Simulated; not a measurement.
# PLa, PBE: a self-consistent calculation at fixed positions

Program: an electronic-structure code (development build), plane waves with its own PAW datasets. The cell is a known structure type with other elements put in, at an estimated volume. It was generated, and needn't be a real material.

## Input

Lengths are in Å, energies in eV and positions fractional. Keys for the starting density, mixing and convergence are left out.

```yaml
crystal:
  lattice:
    - [0.0, 3.012305, 3.012305]
    - [3.012305, 0.0, 3.012305]
    - [3.012305, 3.012305, 0.0]
  atoms:
    - { symbol: P, position: [0.5, 0.5, 0.5] }
    - { symbol: La, position: [0.0, 0.0, 0.0] }
kpoints:
  mp_grid: { grid: [5, 5, 5], shift: [0.0, 0.0, 0.0] }
magnetization:
  spin_polarized: false
scf:
  occupations: { method: fermi_dirac, width: 0.0153 }
  lower_state_search: "off"
hamiltonian:
  pseudopotentials: { kind: paw }
  xc: pbe
basis:
  ecutwfc: 420
```

## Result

- Free energy: -7008.9339 eV per cell, -3504.4669 eV per atom (its zero depends on the PAW datasets)
- Energy extrapolated to zero smearing: -7008.9333 eV per cell
- Valence electrons: 16
- k-points at the start of the run: 10
- Spin: not polarised

Electrons near each atom are the smooth valence density's integral over a sphere (radii in Å: P 1.39, La 1.40). The spheres may overlap, only waves up to 11 Å⁻¹ are summed, and the values aren't ionic charges.

| Atom | Electrons |
|---|---|
| P 1 | 4.53 |
| La 2 | 8.18 |

Long-wave Fourier components of the smooth valence density, as its integral over the cell times exp(-iG·r), in electrons:

| h k l | d, Å | Re | Im |
|---|---|---|---|
| 0 0 1 | 3.478 | 2.54 | 0.00 |
| 0 1 0 | 3.478 | 2.54 | 0.00 |
| 1 0 0 | 3.478 | 2.54 | 0.00 |
| 1 1 1 | 3.478 | 2.54 | 0.00 |
| 0 1 1 | 3.012 | 5.89 | 0.00 |
| 1 0 1 | 3.012 | 5.89 | 0.00 |
| 1 1 0 | 3.012 | 5.89 | 0.00 |
| 0 1 -1 | 2.130 | 2.25 | 0.00 |
| 1 0 -1 | 2.130 | 2.25 | 0.00 |
| 1 1 2 | 2.130 | 2.25 | 0.00 |
| 1 -1 0 | 2.130 | 2.25 | 0.00 |
| 1 2 1 | 2.130 | 2.25 | 0.00 |
| 2 1 1 | 2.130 | 2.25 | 0.00 |
| 0 1 2 | 1.817 | 0.93 | 0.00 |

This state isn't known to be the ground state.
